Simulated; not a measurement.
# In2N2Sc6, a composed functional: a self-consistent calculation at fixed positions

Program: an electronic-structure code (development build), plane waves with its own PAW datasets. The cell is a slab in vacuum. It was generated, and needn't be a real material.

## Input

Lengths are in Å, energies in eV and positions fractional. Keys for the starting density, mixing and convergence are left out.

```yaml
crystal:
  lattice:
    - [4.421533, 0.0, 0.0]
    - [-0.053397, -4.443613, 0.0]
    - [0.0, 0.0, 21.61276]
  atoms:
    - { symbol: In, position: [0.024932, 0.994654, 0.154577] }
    - { symbol: In, position: [0.986082, 0.988876, 0.348529] }
    - { symbol: "N", position: [0.53534, 0.479387, 0.053466] }
    - { symbol: "N", position: [0.522428, 0.421959, 0.252934] }
    - { symbol: Sc, position: [0.068491, 0.476443, 0.051389] }
    - { symbol: Sc, position: [0.983538, 0.497356, 0.260069] }
    - { symbol: Sc, position: [0.564561, 0.481255, 0.146086] }
    - { symbol: Sc, position: [0.444995, 0.381641, 0.355802] }
    - { symbol: Sc, position: [0.545218, 0.998679, 0.049808] }
    - { symbol: Sc, position: [0.474436, 0.959061, 0.251711] }
kpoints:
  mp_grid: { grid: [4, 4, 1], shift: [0.5, 0.5, 0.0] }
magnetization:
  spin_polarized: false
scf:
  occupations: { method: fermi_dirac }
  lower_state_search: "off"
hamiltonian:
  pseudopotentials: { kind: paw }
  xc: { exchange: rpbe, correlation: lda }
basis:
  ecutwfc: 420
```

## Result

- Free energy: -25087.6025 eV per cell, -2508.7603 eV per atom (its zero depends on the PAW datasets)
- Energy extrapolated to zero smearing: -25087.4955 eV per cell
- Valence electrons: 102
- k-points at the start of the run: 8
- Spin: not polarised

Electrons near each atom are the smooth valence density's integral over a sphere (radii in Å: In 1.40, N 1.02, Sc 1.40). The spheres may overlap, only waves up to 11 Å⁻¹ are summed, and the values aren't ionic charges.

| Atom | Electrons |
|---|---|
| In 1 | 11.73 |
| In 2 | 11.73 |
| N 3 | 5.00 |
| N 4 | 4.98 |
| Sc 5 | 9.71 |
| Sc 6 | 9.83 |
| Sc 7 | 9.88 |
| Sc 8 | 9.59 |
| Sc 9 | 9.65 |
| Sc 10 | 9.83 |

Long-wave Fourier components of the smooth valence density, as its integral over the cell times exp(-iG·r), in electrons:

| h k l | d, Å | Re | Im |
|---|---|---|---|
| 0 0 1 | 21.613 | 24.1 | -73.3 |
| 0 0 2 | 10.806 | -18.9 | -13.5 |
| 0 0 3 | 7.204 | 15.9 | -9.50 |
| 0 0 4 | 5.403 | -3.78 | -23.7 |
| 0 1 0 | 4.444 | -2.28 | -7.25 |
| 1 0 0 | 4.421 | -4.04 | -0.27 |
| 0 1 1 | 4.353 | -9.70 | 1.32 |
| 0 1 -1 | 4.353 | 0.07 | 0.64 |
| 1 0 1 | 4.332 | -4.90 | 3.45 |
| 1 0 -1 | 4.332 | -4.69 | 0.57 |
| 0 0 5 | 4.323 | -2.98 | -4.93 |
| 0 1 2 | 4.110 | 0.74 | 3.86 |
| 0 1 -2 | 4.110 | -5.18 | -3.83 |
| 1 0 2 | 4.092 | 1.04 | 3.31 |

This state isn't known to be the ground state.
